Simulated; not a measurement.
# Sm2Rh6B4, PBE: a self-consistent calculation at fixed positions

Program: an electronic-structure code (development build), plane waves with its own PAW datasets. The cell matches entry 1510815 of the Crystallography Open Database, at 1.027 times its volume per atom.

## Input

Lengths are in Å, energies in eV and positions fractional. Keys for the starting density, mixing and convergence are left out.

```yaml
crystal:
  lattice:
    - [2.74092701, 4.74742885, 0.0]
    - [8.22278102, -4.74742885, 0.0]
    - [0.0, 0.0, 3.1369564]
  atoms:
    - { symbol: Sm, position: [0.0, 0.0, 0.0] }
    - { symbol: Sm, position: [0.5, 0.5, 0.0] }
    - { symbol: Rh, position: [0.25, 0.25, 0.5] }
    - { symbol: Rh, position: [0.75, 0.75, 0.5] }
    - { symbol: Rh, position: [0.0, 0.5, 0.5] }
    - { symbol: Rh, position: [0.5, 0.0, 0.5] }
    - { symbol: Rh, position: [0.25, 0.75, 0.5] }
    - { symbol: Rh, position: [0.75, 0.25, 0.5] }
    - { symbol: B, position: [0.0, 0.3333, 0.0] }
    - { symbol: B, position: [0.5, 0.8333, 0.0] }
    - { symbol: B, position: [0.49995, 0.16665, 0.0] }
    - { symbol: B, position: [0.99995, 0.66665, 0.0] }
kpoints:
  mp_grid: { grid: [4, 2, 6], shift: [0.5, 0.0, 0.5] }
magnetization:
  spin_polarized: true
scf:
  occupations: { method: fermi_dirac, width: 0.0502 }
hamiltonian:
  pseudopotentials: { kind: paw }
  xc: pbe
basis:
  ecutwfc: 420
```

## Result

- Free energy: -55537.4578 eV per cell, -4628.1215 eV per atom (its zero depends on the PAW datasets)
- Energy extrapolated to zero smearing: -55537.3749 eV per cell
- Valence electrons: 146
- k-points at the start of the run: 12
- Spin: collinear
- Total spin moment of the cell: about 11.3 μB

Electrons near each atom are the smooth valence density's integral over a sphere (radii in Å: Sm 1.40, Rh 1.40, B 1.15). The spheres may overlap, only waves up to 11 Å⁻¹ are summed, and the values aren't ionic charges. The spin moments are the program's own, from other spheres that don't overlap.

| Atom | Electrons | Spin moment, μB |
|---|---|---|
| Sm 1 | 13.82 | 5.51 |
| Sm 2 | 13.82 | 5.51 |
| Rh 3 | 16.57 | -0.02 |
| Rh 4 | 16.57 | -0.02 |
| Rh 5 | 16.57 | -0.02 |
| Rh 6 | 16.57 | -0.02 |
| Rh 7 | 16.57 | -0.02 |
| Rh 8 | 16.57 | -0.02 |
| B 9 | 2.94 | 0.00 |
| B 10 | 2.94 | 0.00 |
| B 11 | 2.94 | 0.00 |
| B 12 | 2.94 | 0.00 |

Long-wave Fourier components of the smooth valence density, as its integral over the cell times exp(-iG·r), in electrons:

| h k l | d, Å | Re | Im |
|---|---|---|---|
| 1 -1 0 | 4.747 | -8.05 | 0.00 |
| 1 1 0 | 4.747 | -8.05 | 0.00 |
| 0 2 0 | 4.747 | -8.06 | 0.00 |
| 0 0 1 | 3.137 | -42.6 | 0.00 |
| 2 0 0 | 2.741 | 0.38 | 0.00 |
| 1 -3 0 | 2.741 | 0.38 | 0.00 |
| 1 3 0 | 2.741 | 0.38 | 0.00 |
| 1 -1 1 | 2.617 | 31.8 | 0.00 |
| 1 -1 -1 | 2.617 | 31.8 | 0.00 |
| 1 1 1 | 2.617 | 31.8 | 0.00 |
| 1 1 -1 | 2.617 | 31.8 | 0.00 |
| 0 2 1 | 2.617 | 31.8 | 0.00 |
| 0 2 -1 | 2.617 | 31.8 | 0.00 |
| 2 -2 0 | 2.374 | 62.0 | 0.00 |

This state isn't known to be the ground state. An open f shell has many self-consistent states, and a run often ends in a higher one.
